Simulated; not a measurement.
# Er4B12Mo4, a composed functional: a self-consistent calculation at fixed positions

Program: an electronic-structure code (development build), plane waves with its own PAW datasets. The cell is disordered. It was generated, and needn't be a real material.

## Input

Lengths are in Å, energies in eV and positions fractional. Keys for the starting density, mixing and convergence are left out.

```yaml
crystal:
  lattice:
    - [7.275898, 1.36511, -0.265026]
    - [-0.888271, 6.413663, -0.9033]
    - [-0.659467, -0.03145, 5.264006]
  atoms:
    - { symbol: Er, position: [0.302099, 0.417486, 0.055038] }
    - { symbol: Er, position: [0.529267, 0.699831, 0.655444] }
    - { symbol: Er, position: [0.804255, 0.166217, 0.6374] }
    - { symbol: Er, position: [0.911255, 0.576124, 0.925624] }
    - { symbol: B, position: [0.224596, 0.732904, 0.407594] }
    - { symbol: B, position: [0.952344, 0.053133, 0.266651] }
    - { symbol: B, position: [0.543502, 0.276131, 0.349022] }
    - { symbol: B, position: [0.314473, 0.423212, 0.599388] }
    - { symbol: Mo, position: [0.554968, 0.079343, 0.97734] }
    - { symbol: Mo, position: [0.720259, 0.815632, 0.279064] }
    - { symbol: Mo, position: [0.219586, 0.942324, 0.829957] }
    - { symbol: Mo, position: [0.032625, 0.38742, 0.385058] }
    - { symbol: B, position: [0.941386, 0.939987, 0.940206] }
    - { symbol: B, position: [0.234433, 0.144917, 0.524595] }
    - { symbol: B, position: [0.03847, 0.70887, 0.584752] }
    - { symbol: B, position: [0.797656, 0.276257, 0.093352] }
    - { symbol: B, position: [0.478975, 0.094805, 0.549179] }
    - { symbol: B, position: [0.044766, 0.18897, 0.013045] }
    - { symbol: B, position: [0.665178, 0.480574, 0.251677] }
    - { symbol: B, position: [0.540817, 0.358538, 0.78251] }
kpoints:
  mp_grid: { grid: [3, 3, 4], shift: [0.0, 0.0, 0.5] }
magnetization:
  spin_polarized: false
scf:
  occupations: { method: fermi_dirac, width: 0.0132 }
  lower_state_search: "off"
hamiltonian:
  pseudopotentials: { kind: paw }
  xc:
    exchange: { pbe: { weight: 1.0, kappa: 0.454, mu: 0.1912 } }
    correlation: { pbe: { weight: 1.0, beta: 0.0673 } }
basis:
  ecutwfc: 420
```

## Result

- Free energy: -69695.1517 eV per cell, -3484.7576 eV per atom (its zero depends on the PAW datasets)
- Energy extrapolated to zero smearing: -69695.1310 eV per cell
- Valence electrons: 180
- k-points at the start of the run: 18
- Spin: not polarised

Electrons near each atom are the smooth valence density's integral over a sphere (radii in Å: Er 1.40, B 1.15, Mo 1.40). The spheres may overlap, only waves up to 11 Å⁻¹ are summed, and the values aren't ionic charges.

| Atom | Electrons |
|---|---|
| Er 1 | 20.38 |
| Er 2 | 20.39 |
| Er 3 | 20.64 |
| Er 4 | 20.40 |
| B 5 | 2.57 |
| B 6 | 2.93 |
| B 7 | 3.01 |
| B 8 | 2.90 |
| Mo 9 | 13.10 |
| Mo 10 | 12.70 |
| Mo 11 | 12.84 |
| Mo 12 | 13.12 |
| B 13 | 3.01 |
| B 14 | 2.85 |
| B 15 | 2.83 |
| B 16 | 3.11 |
| B 17 | 2.97 |
| B 18 | 3.18 |
| B 19 | 2.86 |
| B 20 | 2.97 |

Long-wave Fourier components of the smooth valence density, as its integral over the cell times exp(-iG·r), in electrons:

| h k l | d, Å | Re | Im |
|---|---|---|---|
| 1 0 0 | 7.310 | -0.51 | 14.6 |
| 0 1 0 | 6.482 | -12.0 | -6.47 |
| 0 0 1 | 5.201 | 12.7 | 22.3 |
| 1 1 0 | 4.931 | -14.7 | 2.14 |
| 1 -1 0 | 4.772 | -5.59 | 22.6 |
| 1 0 -1 | 4.583 | 7.56 | -7.30 |
| 0 1 -1 | 4.316 | -3.24 | -13.0 |
| 1 1 -1 | 3.986 | -40.8 | 0.72 |
| 1 0 1 | 3.960 | -1.56 | -20.5 |
| 0 1 1 | 3.839 | -18.3 | 7.97 |
| 2 0 0 | 3.655 | -1.00 | 11.6 |
| 1 -1 -1 | 3.538 | -4.97 | -11.4 |
| 1 -1 1 | 3.495 | 8.85 | -39.4 |
| 1 1 1 | 3.275 | -3.34 | 40.7 |

This state isn't known to be the ground state.
